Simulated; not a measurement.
# Ag2Cr2Se4, r2SCAN with spin-orbit coupling: a self-consistent calculation at fixed positions

Program: an electronic-structure code (development build), plane waves with its own PAW datasets. The cell is strained, with displaced atoms. It was generated, and needn't be a real material.

## Input

Lengths are in Å, energies in eV and positions fractional. Keys for the starting density, mixing and convergence are left out.

```yaml
crystal:
  lattice:
    - [5.16738, 3.021371, 0.040591]
    - [-1.933123, 3.38625, -0.030023]
    - [1.790275, 0.979686, 6.681411]
  atoms:
    - { symbol: Ag, position: [0.336184, 0.491999, 0.451742] }
    - { symbol: Ag, position: [0.851543, 0.012266, 0.458807] }
    - { symbol: Cr, position: [0.997075, 0.017909, 0.997493] }
    - { symbol: Cr, position: [0.495852, 0.49085, 0.017176] }
    - { symbol: Se, position: [0.231182, 0.48834, 0.812112] }
    - { symbol: Se, position: [0.73871, 0.005133, 0.800404] }
    - { symbol: Se, position: [0.262842, 0.988336, 0.192155] }
    - { symbol: Se, position: [0.764703, 0.510782, 0.20358] }
kpoints:
  mp_grid: { grid: [3, 5, 3], shift: [0.0, 0.5, 0.5] }
magnetization:
  noncollinear: true
  spin_orbit: true
scf:
  occupations: { method: fermi_dirac }
hamiltonian:
  pseudopotentials: { kind: paw_fr }
  xc: r2scan
basis:
  ecutwfc: 500
```

## Result

- Free energy: -43855.1689 eV per cell, -5481.8961 eV per atom (its zero depends on the PAW datasets)
- Energy extrapolated to zero smearing: -43855.0138 eV per cell
- Valence electrons: 130
- k-points at the start of the run: 23
- Spin: spinor wavefunctions, with every site's spin moment under 0.01 μB

Electrons near each atom are the smooth valence density's integral over a sphere (radii in Å: Ag 1.40, Cr 1.40, Se 1.40). The spheres may overlap, only waves up to 11 Å⁻¹ are summed, and the values aren't ionic charges.

| Atom | Electrons |
|---|---|
| Ag 1 | 18.12 |
| Ag 2 | 18.20 |
| Cr 3 | 13.51 |
| Cr 4 | 13.48 |
| Se 5 | 15.25 |
| Se 6 | 15.31 |
| Se 7 | 15.30 |
| Se 8 | 15.25 |

Long-wave Fourier components of the smooth valence density, as its integral over the cell times exp(-iG·r), in electrons:

| h k l | d, Å | Re | Im |
|---|---|---|---|
| 0 0 1 | 6.667 | 11.6 | -10.9 |
| 1 0 0 | 5.713 | 2.17 | -0.95 |
| 1 0 1 | 5.167 | -1.97 | 0.62 |
| 0 1 0 | 3.899 | -0.07 | -3.27 |
| 1 0 -1 | 3.812 | -0.04 | -2.88 |
| 0 1 -1 | 3.390 | -2.33 | -2.39 |
| 1 0 2 | 3.347 | 2.13 | 0.69 |
| 0 1 1 | 3.341 | 2.05 | 2.47 |
| 0 0 2 | 3.333 | 6.64 | 13.5 |
| 1 1 0 | 3.243 | 30.1 | 21.6 |
| 1 -1 0 | 3.198 | 30.1 | 23.1 |
| 1 1 1 | 3.113 | -32.2 | -25.5 |
| 1 -1 1 | 3.111 | -31.6 | -23.8 |
| 2 0 1 | 2.966 | 27.2 | -19.5 |

A later search on this cell and these settings reached a state 457 meV per atom lower, so the state above isn't the ground state.
